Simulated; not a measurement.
# Dy2B12, PBE: a self-consistent calculation at fixed positions

Program: an electronic-structure code (development build), plane waves with its own PAW datasets. The cell is a slab in vacuum. It was generated, and needn't be a real material.

## Input

Lengths are in Å, energies in eV and positions fractional. Keys for the starting density, mixing and convergence are left out.

```yaml
crystal:
  lattice:
    - [3.988787, 0.0, 0.0]
    - [-0.098842, 4.030697, 0.0]
    - [0.0, 0.0, 24.0268966]
  atoms:
    - { symbol: Dy, position: [0.002568, 0.00625, 0.38965967] }
    - { symbol: Dy, position: [0.96726, 0.982588, 0.55160322] }
    - { symbol: B, position: [0.504972, 0.212314, 0.47055906] }
    - { symbol: B, position: [0.512711, 0.245989, 0.64239866] }
    - { symbol: B, position: [0.539188, 0.853807, 0.47655754] }
    - { symbol: B, position: [0.485831, 0.862775, 0.64350646] }
    - { symbol: B, position: [0.496811, 0.536047, 0.42283978] }
    - { symbol: B, position: [0.501367, 0.549313, 0.58929565] }
    - { symbol: B, position: [0.498896, 0.520635, 0.3537702] }
    - { symbol: B, position: [0.539792, 0.534165, 0.51879097] }
    - { symbol: B, position: [0.227717, 0.550768, 0.47251449] }
    - { symbol: B, position: [0.220693, 0.575046, 0.64300222] }
    - { symbol: B, position: [0.825472, 0.51124, 0.46872671] }
    - { symbol: B, position: [0.802422, 0.544386, 0.6462298] }
kpoints:
  mp_grid: { grid: [5, 5, 1], shift: [0.5, 0.0, 0.0] }
magnetization:
  spin_polarized: false
scf:
  occupations: { method: fermi_dirac, width: 0.1402 }
  lower_state_search: "off"
hamiltonian:
  pseudopotentials: { kind: paw }
  xc: pbe
efield:
  axis: 3
  dipole_correction: true
  amplitude: -0.192
basis:
  ecutwfc: 420
```

## Result

- Free energy: -23072.5284 eV per cell, -1648.0377 eV per atom (its zero depends on the PAW datasets)
- Energy extrapolated to zero smearing: -23071.3643 eV per cell
- Valence electrons: 76
- k-points at the start of the run: 13
- Spin: not polarised

Electrons near each atom are the smooth valence density's integral over a sphere (radii in Å: Dy 1.40, B 1.15). The spheres may overlap, only waves up to 11 Å⁻¹ are summed, and the values aren't ionic charges.

| Atom | Electrons |
|---|---|
| Dy 1 | 17.81 |
| Dy 2 | 17.90 |
| B 3 | 3.85 |
| B 4 | 3.46 |
| B 5 | 3.91 |
| B 6 | 3.54 |
| B 7 | 3.75 |
| B 8 | 3.45 |
| B 9 | 2.51 |
| B 10 | 3.86 |
| B 11 | 3.88 |
| B 12 | 3.48 |
| B 13 | 3.75 |
| B 14 | 3.23 |

Long-wave Fourier components of the smooth valence density, as its integral over the cell times exp(-iG·r), in electrons:

| h k l | d, Å | Re | Im |
|---|---|---|---|
| 0 0 1 | 24.027 | -62.8 | -0.88 |
| 0 0 2 | 12.013 | 31.7 | 1.93 |
| 0 0 3 | 8.009 | -1.00 | -1.84 |
| 0 0 4 | 6.007 | -15.0 | -1.47 |
| 0 0 5 | 4.805 | 14.3 | 8.28 |
| 0 1 0 | 4.031 | 17.7 | 4.21 |
| 0 0 6 | 4.005 | -5.42 | -15.6 |
| 1 0 0 | 3.988 | 16.1 | 3.55 |
| 0 1 1 | 3.975 | -17.3 | -8.42 |
| 0 1 -1 | 3.975 | -14.1 | 1.20 |
| 1 0 1 | 3.934 | -15.4 | -8.82 |
| 1 0 -1 | 3.934 | -13.2 | 1.97 |
| 0 1 2 | 3.821 | 12.2 | 7.73 |
| 0 1 -2 | 3.821 | 7.35 | -3.26 |

This state isn't known to be the ground state.
